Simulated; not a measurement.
# CrO3Bi, PBE +U: a self-consistent calculation at fixed positions

Program: an electronic-structure code (development build), plane waves with its own PAW datasets. The cell is a known structure type with other elements put in, at an estimated volume. It was generated, and needn't be a real material.

## Input

Lengths are in Å, energies in eV and positions fractional. Keys for the starting density, mixing and convergence are left out.

```yaml
crystal:
  lattice:
    - [3.94585531, 0.0, 0.0]
    - [0.0, 3.94585531, 0.0]
    - [0.0, 0.0, 3.94585531]
  atoms:
    - { symbol: Cr, position: [0.0, 0.0, 0.0], spin: 3.0 }
    - { symbol: O, position: [0.5, 0.0, 0.0] }
    - { symbol: O, position: [0.0, 0.5, 0.0] }
    - { symbol: O, position: [0.0, 0.0, 0.5] }
    - { symbol: Bi, position: [0.5, 0.5, 0.5] }
kpoints:
  mp_grid: { grid: [5, 5, 5], shift: [0.0, 0.0, 0.0] }
magnetization:
  spin_polarized: true
scf:
  occupations: { method: gaussian, width: 0.0725 }
hamiltonian:
  pseudopotentials: { kind: paw }
  xc: pbe
  hubbard:
    projectors: all-electron-ortho-atomic
    sites: [{ species: Cr, l: d, u_eff: 3.53 }]
basis:
  ecutwfc: 420
```

## Result

- Free energy: -17474.0624 eV per cell, -3494.8125 eV per atom (its zero depends on the PAW datasets)
- Energy extrapolated to zero smearing: -17474.0624 eV per cell
- Valence electrons: 47
- k-points at the start of the run: 10
- Spin: collinear
- Total spin moment of the cell: about 3.0 μB

Electrons near each atom are the smooth valence density's integral over a sphere (radii in Å: Cr 1.40, O 0.95, Bi 1.40). The spheres may overlap, only waves up to 11 Å⁻¹ are summed, and the values aren't ionic charges. The spin moments are the program's own, from other spheres that don't overlap.

| Atom | Electrons | Spin moment, μB |
|---|---|---|
| Cr 1 | 14.14 | 2.39 |
| O 2 | 5.66 | -0.01 |
| O 3 | 5.66 | -0.01 |
| O 4 | 5.66 | -0.01 |
| Bi 5 | 12.35 | 0.04 |

Eigenvalues of the Hubbard occupation matrices (spin up; spin down):

- Cr 1 3d: 0.30 0.30 0.98 0.98 0.98; 0.09 0.09 0.09 0.24 0.24

Long-wave Fourier components of the smooth valence density, as the integral over the cell of the density times exp(-iG·r), in electrons:

| h k l | d, Å | Re | Im |
|---|---|---|---|
| 0 0 1 | 3.946 | 6.03 | 0.00 |
| 0 1 0 | 3.946 | 6.03 | 0.00 |
| 1 0 0 | 3.946 | 6.03 | 0.00 |
| 0 1 1 | 2.790 | 11.7 | 0.00 |
| 0 1 -1 | 2.790 | 11.7 | 0.00 |
| 1 0 1 | 2.790 | 11.7 | 0.00 |
| 1 0 -1 | 2.790 | 11.7 | 0.00 |
| 1 1 0 | 2.790 | 11.7 | 0.00 |
| 1 -1 0 | 2.790 | 11.7 | 0.00 |
| 1 1 1 | 2.278 | -8.66 | 0.00 |
| 1 1 -1 | 2.278 | -8.66 | 0.00 |
| 1 -1 1 | 2.278 | -8.66 | 0.00 |
| 1 -1 -1 | 2.278 | -8.66 | 0.00 |
| 0 0 2 | 1.973 | 19.7 | 0.00 |

This state isn't known to be the ground state.
